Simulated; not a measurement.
# Pb8Pt2, PBE: a self-consistent calculation at fixed positions

Program: an electronic-structure code (development build), plane waves with its own PAW datasets. The cell is disordered. It was generated, and needn't be a real material.

## Input

Lengths are in Å, energies in eV and positions fractional. Keys for the starting density, mixing and convergence are left out.

```yaml
crystal:
  lattice:
    - [7.074578, -0.293017, -0.545554]
    - [0.081856, 6.713509, 1.337551]
    - [0.565659, 0.519114, 6.012303]
  atoms:
    - { symbol: Pb, position: [0.797867, 0.055525, 0.539654] }
    - { symbol: Pb, position: [0.052158, 0.318368, 0.140732] }
    - { symbol: Pb, position: [0.340743, 0.758064, 0.257606] }
    - { symbol: Pb, position: [0.424193, 0.403147, 0.859652] }
    - { symbol: Pb, position: [0.686723, 0.50088, 0.395211] }
    - { symbol: Pb, position: [0.93232, 0.882132, 0.145291] }
    - { symbol: Pb, position: [0.206508, 0.83633, 0.755591] }
    - { symbol: Pb, position: [0.806602, 0.620948, 0.831027] }
    - { symbol: Pt, position: [0.065542, 0.386609, 0.610591] }
    - { symbol: Pt, position: [0.408764, 0.160831, 0.368341] }
kpoints:
  mp_grid: { grid: [3, 3, 3], shift: [0.5, 0.0, 0.0] }
magnetization:
  spin_polarized: false
scf:
  occupations: { method: fermi_dirac }
  lower_state_search: "off"
hamiltonian:
  pseudopotentials: { kind: paw }
  xc: pbe
basis:
  ecutwfc: 420
```

## Result

- Free energy: -120294.9151 eV per cell, -12029.4915 eV per atom (its zero depends on the PAW datasets)
- Energy extrapolated to zero smearing: -120294.8278 eV per cell
- Valence electrons: 148
- k-points at the start of the run: 14
- Spin: not polarised

Electrons near each atom are the smooth valence density's integral over a sphere (radii in Å: Pb 1.40, Pt 1.40). The spheres may overlap, only waves up to 11 Å⁻¹ are summed, and the values aren't ionic charges.

| Atom | Electrons |
|---|---|
| Pb 1 | 12.05 |
| Pb 2 | 12.07 |
| Pb 3 | 11.99 |
| Pb 4 | 12.00 |
| Pb 5 | 12.08 |
| Pb 6 | 12.08 |
| Pb 7 | 12.01 |
| Pb 8 | 12.14 |
| Pt 9 | 16.78 |
| Pt 10 | 16.77 |

Long-wave Fourier components of the smooth valence density, as its integral over the cell times exp(-iG·r), in electrons:

| h k l | d, Å | Re | Im |
|---|---|---|---|
| 1 0 0 | 7.092 | 13.0 | -7.60 |
| 0 1 0 | 6.566 | -12.2 | -7.42 |
| 0 0 1 | 5.819 | -15.8 | -4.79 |
| 0 1 1 | 5.124 | -9.53 | 1.89 |
| 1 -1 0 | 4.941 | 4.80 | -7.08 |
| 1 1 0 | 4.704 | -5.74 | -1.68 |
| 1 0 1 | 4.558 | 5.07 | 4.90 |
| 1 0 -1 | 4.441 | 7.79 | -14.9 |
| 1 -1 -1 | 4.184 | 15.2 | -3.62 |
| 1 1 1 | 4.124 | 1.65 | 2.74 |
| 0 1 -1 | 3.853 | -0.79 | 28.8 |
| 2 0 0 | 3.546 | 0.42 | 18.3 |
| 1 -1 1 | 3.453 | 12.8 | -3.81 |
| 1 1 -1 | 3.321 | 9.88 | 3.28 |

This state isn't known to be the ground state.
